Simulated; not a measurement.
# Re2CoTeO6, r2SCAN: a self-consistent calculation at fixed positions

Program: an electronic-structure code (development build), plane waves with its own PAW datasets. The cell is a known structure type with other elements put in, at an estimated volume. It was generated, and needn't be a real material.

## Input

Lengths are in Å, energies in eV and positions fractional. Keys for the starting density, mixing and convergence are left out.

```yaml
crystal:
  lattice:
    - [-2.647623, 2.647623, 3.74318]
    - [2.647623, -2.647623, 3.74318]
    - [2.647623, 2.647623, -3.74318]
  atoms:
    - { symbol: Re, position: [0.25, 0.75, 0.5] }
    - { symbol: Re, position: [0.75, 0.25, 0.5] }
    - { symbol: Co, position: [0.0, 0.0, 0.0] }
    - { symbol: Te, position: [0.5, 0.5, 0.0] }
    - { symbol: O, position: [0.26145, 0.26145, 0.5229] }
    - { symbol: O, position: [0.26145, 0.73855, 0.0] }
    - { symbol: O, position: [0.73855, 0.73855, 0.4771] }
    - { symbol: O, position: [0.73855, 0.26145, 0.0] }
    - { symbol: O, position: [0.2596, 0.2596, 0.0] }
    - { symbol: O, position: [0.7404, 0.7404, 0.0] }
kpoints:
  mp_grid: { grid: [4, 4, 5], shift: [0.5, 0.5, 0.5] }
magnetization:
  spin_polarized: false
scf:
  occupations: { method: fermi_dirac }
  lower_state_search: "off"
hamiltonian:
  pseudopotentials: { kind: paw }
  xc: r2scan
basis:
  ecutwfc: 500
```

## Result

- Free energy: -37275.7677 eV per cell, -3727.5768 eV per atom (its zero depends on the PAW datasets)
- Energy extrapolated to zero smearing: -37275.5430 eV per cell
- Valence electrons: 99
- k-points at the start of the run: 26
- Spin: not polarised

Electrons near each atom are the smooth valence density's integral over a sphere (radii in Å: Re 1.40, Co 1.39, Te 1.40, O 0.95). The spheres may overlap, only waves up to 11 Å⁻¹ are summed, and the values aren't ionic charges.

| Atom | Electrons |
|---|---|
| Re 1 | 13.10 |
| Re 2 | 13.10 |
| Co 3 | 17.44 |
| Te 4 | 17.04 |
| O 5 | 5.88 |
| O 6 | 5.87 |
| O 7 | 5.88 |
| O 8 | 5.87 |
| O 9 | 5.87 |
| O 10 | 5.87 |

Long-wave Fourier components of the smooth valence density, as its integral over the cell times exp(-iG·r), in electrons:

| h k l | d, Å | Re | Im |
|---|---|---|---|
| 0 1 0 | 4.323 | 0.56 | 0.00 |
| 0 1 -1 | 4.323 | 0.56 | 0.00 |
| 1 0 0 | 4.323 | 0.56 | 0.00 |
| 1 0 -1 | 4.323 | 0.56 | 0.00 |
| 0 0 1 | 3.744 | 14.6 | 0.00 |
| 1 -1 0 | 3.744 | 14.6 | 0.00 |
| 1 1 -1 | 3.743 | 14.6 | 0.00 |
| 1 -1 1 | 2.648 | 26.1 | 0.00 |
| 1 -1 -1 | 2.648 | 26.1 | 0.00 |
| 0 2 -1 | 2.647 | 26.1 | 0.00 |
| 1 1 0 | 2.647 | 26.1 | 0.00 |
| 1 1 -2 | 2.647 | 26.1 | 0.00 |
| 2 0 -1 | 2.647 | 26.1 | 0.00 |
| 0 1 1 | 2.258 | 4.19 | 0.00 |

This state isn't known to be the ground state.
